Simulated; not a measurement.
# NaP, r2SCAN: a self-consistent calculation at fixed positions

Program: an electronic-structure code (development build), plane waves with its own PAW datasets. The cell is a known structure type with other elements put in, at an estimated volume, with no exact symmetry. It was generated, and needn't be a real material.

## Input

Lengths are in Å, energies in eV and positions fractional. Keys for the starting density, mixing and convergence are left out.

```yaml
crystal:
  lattice:
    - [0.00212056, 2.71670809, 2.69397123]
    - [2.70200844, 0.01122973, 2.68486206]
    - [2.69870515, 2.70429665, 0.014532]
  atoms:
    - { symbol: Na, position: [0.980701, 0.012669, 0.005593] }
    - { symbol: P, position: [0.483701, 0.509704, 0.496309] }
kpoints:
  mp_grid: { grid: [6, 6, 6], shift: [0.0, 0.5, 0.0] }
magnetization:
  spin_polarized: false
scf:
  occupations: { method: fermi_dirac }
  lower_state_search: "off"
hamiltonian:
  pseudopotentials: { kind: paw }
  xc: r2scan
basis:
  ecutwfc: 500
```

## Result

- Free energy: -2246.4592 eV per cell, -1123.2296 eV per atom (its zero depends on the PAW datasets)
- Energy extrapolated to zero smearing: -2246.4236 eV per cell
- Valence electrons: 14
- k-points at the start of the run: 108
- Spin: not polarised

Electrons near each atom are the smooth valence density's integral over a sphere (radii in Å: Na 1.40, P 1.39). The spheres may overlap, only waves up to 11 Å⁻¹ are summed, and the values aren't ionic charges.

| Atom | Electrons |
|---|---|
| Na 1 | 8.56 |
| P 2 | 4.09 |

Long-wave Fourier components of the smooth valence density, as the integral over the cell of the density times exp(-iG·r), in electrons:

| h k l | d, Å | Re | Im |
|---|---|---|---|
| 1 1 1 | 3.123 | 4.90 | -0.08 |
| 1 0 0 | 3.120 | 4.86 | 0.63 |
| 0 1 0 | 3.106 | 4.89 | -0.42 |
| 0 0 1 | 3.101 | 4.90 | -0.28 |
| 1 0 1 | 2.705 | 7.60 | 0.71 |
| 0 1 1 | 2.699 | 7.58 | -0.77 |
| 1 1 0 | 2.682 | 7.57 | 0.32 |
| 2 1 1 | 1.913 | 5.29 | 0.69 |
| 1 -1 0 | 1.911 | 5.23 | 1.06 |
| 1 1 2 | 1.910 | 5.33 | -0.13 |
| 1 2 1 | 1.905 | 5.30 | -0.37 |
| 1 0 -1 | 1.901 | 5.24 | 0.81 |
| 0 1 -1 | 1.896 | 5.29 | -0.24 |
| 2 1 2 | 1.633 | 4.51 | 0.43 |

This state isn't known to be the ground state.
